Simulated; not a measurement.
# F8Ag2Na2, PBE: a self-consistent calculation at fixed positions

Program: an electronic-structure code (development build), plane waves with its own PAW datasets. The cell is a crystal's, with a point defect. It was generated, and needn't be a real material.

## Input

Lengths are in Å, energies in eV and positions fractional. Keys for the starting density, mixing and convergence are left out.

```yaml
crystal:
  lattice:
    - [-0.12913, 5.640361, 0.009512]
    - [5.679294, -0.12913, -0.029668]
    - [2.803358, 2.74655, -5.393193]
  atoms:
    - { symbol: F, position: [0.796669, 0.297764, 0.742583] }
    - { symbol: F, position: [0.314853, 0.449979, 0.73715] }
    - { symbol: F, position: [0.467924, 0.965921, 0.730968] }
    - { symbol: F, position: [0.959328, 0.807692, 0.742878] }
    - { symbol: Ag, position: [0.691059, 0.535122, 0.267562] }
    - { symbol: F, position: [0.196935, 0.688074, 0.257739] }
    - { symbol: F, position: [0.020535, 0.204973, 0.256854] }
    - { symbol: F, position: [0.549175, 0.033721, 0.261638] }
    - { symbol: Ag, position: [0.488247, 0.009086, 0.996604] }
    - { symbol: F, position: [0.991748, 0.503052, 0.001477] }
    - { symbol: Na, position: [0.230208, 0.246784, 0.516981] }
    - { symbol: Na, position: [0.757586, 0.741606, 0.502123] }
kpoints:
  mp_grid: { grid: [4, 4, 4], shift: [0.0, 0.5, 0.0] }
magnetization:
  spin_polarized: false
scf:
  occupations: { method: fermi_dirac }
  lower_state_search: "off"
hamiltonian:
  pseudopotentials: { kind: paw }
  xc: pbe
basis:
  ecutwfc: 420
```

## Result

- Free energy: -24612.6429 eV per cell, -2051.0536 eV per atom (its zero depends on the PAW datasets)
- Energy extrapolated to zero smearing: -24612.5513 eV per cell
- Valence electrons: 112
- k-points at the start of the run: 32
- Spin: not polarised

Electrons near each atom are the smooth valence density's integral over a sphere (radii in Å: F 0.96, Ag 1.40, Na 1.40). The spheres may overlap, only waves up to 11 Å⁻¹ are summed, and the values aren't ionic charges.

| Atom | Electrons |
|---|---|
| F 1 | 6.66 |
| F 2 | 6.56 |
| F 3 | 6.64 |
| F 4 | 6.52 |
| Ag 5 | 17.91 |
| F 6 | 6.65 |
| F 7 | 6.51 |
| F 8 | 6.63 |
| Ag 9 | 18.43 |
| F 10 | 6.47 |
| Na 11 | 8.36 |
| Na 12 | 8.36 |

Long-wave Fourier components of the smooth valence density, as the integral over the cell of the density times exp(-iG·r), in electrons:

| h k l | d, Å | Re | Im |
|---|---|---|---|
| 0 0 1 | 5.383 | 2.11 | -8.37 |
| 0 1 1 | 5.042 | 14.2 | 9.61 |
| 1 0 0 | 4.999 | -12.4 | 9.65 |
| 0 1 0 | 4.999 | -0.23 | 0.38 |
| 1 0 1 | 4.987 | 0.58 | 0.25 |
| 1 -1 0 | 4.093 | -12.1 | -8.36 |
| 1 1 1 | 3.911 | -25.2 | -1.00 |
| 1 -1 -1 | 3.273 | -27.2 | 0.68 |
| 1 -1 1 | 3.243 | -36.4 | -3.26 |
| 1 1 2 | 3.171 | -31.6 | 6.55 |
| 1 1 0 | 3.156 | -28.9 | -7.59 |
| 0 1 2 | 3.047 | 12.3 | -3.02 |
| 1 0 -1 | 3.031 | -14.9 | -3.31 |
| 1 0 2 | 3.023 | -6.93 | -9.26 |

This state isn't known to be the ground state.
